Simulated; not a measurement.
# C2Au4N2, r2SCAN: a self-consistent calculation at fixed positions

Program: an electronic-structure code (development build), plane waves with its own PAW datasets. The cell is a known structure type with other elements put in, then strained and with its atoms displaced. It was generated, and needn't be a real material.

## Input

Lengths are in Å, energies in eV and positions fractional. Keys for the starting density, mixing and convergence are left out.

```yaml
crystal:
  lattice:
    - [3.24264, -0.009642, 0.001751]
    - [1.645636, -8.026695, -0.016002]
    - [-0.002405, -0.009192, -4.377512]
  atoms:
    - { symbol: C, position: [0.003369, 0.912727, 0.763346] }
    - { symbol: C, position: [0.04842, 0.07901, 0.293125] }
    - { symbol: Au, position: [0.24872, 0.55423, 0.798078] }
    - { symbol: Au, position: [0.755466, 0.429137, 0.243796] }
    - { symbol: "N", position: [0.809587, 0.384619, 0.772134] }
    - { symbol: "N", position: [0.221278, 0.599293, 0.250758] }
    - { symbol: Au, position: [0.37703, 0.196864, 0.718879] }
    - { symbol: Au, position: [0.59481, 0.841368, 0.236259] }
kpoints:
  mp_grid: { grid: [6, 3, 4], shift: [0.0, 0.0, 0.0] }
magnetization:
  spin_polarized: false
scf:
  occupations: { method: fermi_dirac }
  lower_state_search: "off"
hamiltonian:
  pseudopotentials: { kind: paw }
  xc: r2scan
basis:
  ecutwfc: 500
```

## Result

- Free energy: -53906.5082 eV per cell, -6738.3135 eV per atom (its zero depends on the PAW datasets)
- Energy extrapolated to zero smearing: -53906.4276 eV per cell
- Valence electrons: 94
- k-points at the start of the run: 38
- Spin: not polarised

Electrons near each atom are the smooth valence density's integral over a sphere (radii in Å: C 1.06, Au 1.40, N 1.02). The spheres may overlap, only waves up to 11 Å⁻¹ are summed, and the values aren't ionic charges.

| Atom | Electrons |
|---|---|
| C 1 | 3.02 |
| C 2 | 3.10 |
| Au 3 | 18.20 |
| Au 4 | 18.18 |
| N 5 | 4.88 |
| N 6 | 4.82 |
| Au 7 | 17.77 |
| Au 8 | 17.61 |

Long-wave Fourier components of the smooth valence density, as its integral over the cell times exp(-iG·r), in electrons:

| h k l | d, Å | Re | Im |
|---|---|---|---|
| 0 1 0 | 8.022 | -18.1 | -3.73 |
| 0 0 1 | 4.378 | 3.38 | -0.86 |
| 0 2 0 | 4.011 | 7.46 | 6.56 |
| 0 1 1 | 3.849 | 10.8 | 2.05 |
| 0 1 -1 | 3.836 | -21.7 | 7.57 |
| 1 1 0 | 3.182 | -7.07 | 0.44 |
| 1 0 0 | 3.175 | -12.0 | -2.62 |
| 0 2 1 | 2.963 | 27.6 | -2.11 |
| 0 2 -1 | 2.951 | -19.2 | 5.27 |
| 1 2 0 | 2.780 | -19.5 | -1.51 |
| 1 -1 0 | 2.765 | -5.39 | 1.66 |
| 0 3 0 | 2.674 | -24.5 | 6.39 |
| 1 1 -1 | 2.574 | 25.4 | 1.70 |
| 1 1 1 | 2.574 | -21.3 | 0.81 |

This state isn't known to be the ground state.
